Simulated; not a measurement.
# Ni2As2Ge2, a composed functional: a self-consistent calculation at fixed positions

Program: an electronic-structure code (development build), plane waves with its own PAW datasets. The cell is a known structure type with other elements put in, at an estimated volume. It was generated, and needn't be a real material.

## Input

Lengths are in Å, energies in eV and positions fractional. Keys for the starting density, mixing and convergence are left out.

```yaml
crystal:
  lattice:
    - [3.902018, 0.0, 0.0]
    - [0.0, 3.902018, 0.0]
    - [0.0, 0.0, 6.145112]
  atoms:
    - { symbol: Ni, position: [0.0, 0.0, 0.0] }
    - { symbol: Ni, position: [0.5, 0.5, 0.0] }
    - { symbol: As, position: [0.5, 0.0, 0.665] }
    - { symbol: As, position: [0.0, 0.5, 0.335] }
    - { symbol: Ge, position: [0.5, 0.0, 0.25] }
    - { symbol: Ge, position: [0.0, 0.5, 0.75] }
kpoints:
  mp_grid: { grid: [5, 5, 3], shift: [0.5, 0.5, 0.0] }
magnetization:
  spin_polarized: false
scf:
  occupations: { method: methfessel_paxton, width: 0.0225 }
  lower_state_search: "off"
hamiltonian:
  pseudopotentials: { kind: paw }
  xc: { exchange: r2scan, correlation: pbesol }
basis:
  ecutwfc: 500
```

## Result

- Free energy: -30054.5880 eV per cell, -5009.0980 eV per atom (its zero depends on the PAW datasets)
- Energy extrapolated to zero smearing: -30054.5879 eV per cell
- Valence electrons: 94
- k-points at the start of the run: 12
- Spin: not polarised

Electrons near each atom are the smooth valence density's integral over a sphere (radii in Å: Ni 1.38, As 1.40, Ge 1.40). The spheres may overlap, only waves up to 11 Å⁻¹ are summed, and the values aren't ionic charges.

| Atom | Electrons |
|---|---|
| Ni 1 | 17.75 |
| Ni 2 | 17.75 |
| As 3 | 13.97 |
| As 4 | 13.97 |
| Ge 5 | 13.10 |
| Ge 6 | 13.10 |

Long-wave Fourier components of the smooth valence density, as its integral over the cell times exp(-iG·r), in electrons:

| h k l | d, Å | Re | Im |
|---|---|---|---|
| 0 0 1 | 6.145 | 19.8 | 0.00 |
| 0 1 1 | 3.294 | 0.00 | -2.01 |
| 0 1 -1 | 3.294 | 0.00 | 2.01 |
| 1 0 1 | 3.294 | 0.00 | 2.01 |
| 1 0 -1 | 3.294 | 0.00 | -2.01 |
| 0 0 2 | 3.073 | -1.74 | 0.00 |
| 1 1 0 | 2.759 | -11.1 | 0.00 |
| 1 -1 0 | 2.759 | -11.1 | 0.00 |
| 1 1 1 | 2.517 | 33.8 | 0.00 |
| 1 1 -1 | 2.517 | 33.8 | 0.00 |
| 1 -1 1 | 2.517 | 33.8 | 0.00 |
| 1 -1 -1 | 2.517 | 33.8 | 0.00 |
| 0 1 2 | 2.414 | 0.00 | -15.0 |
| 0 1 -2 | 2.414 | 0.00 | 15.0 |

This state isn't known to be the ground state.
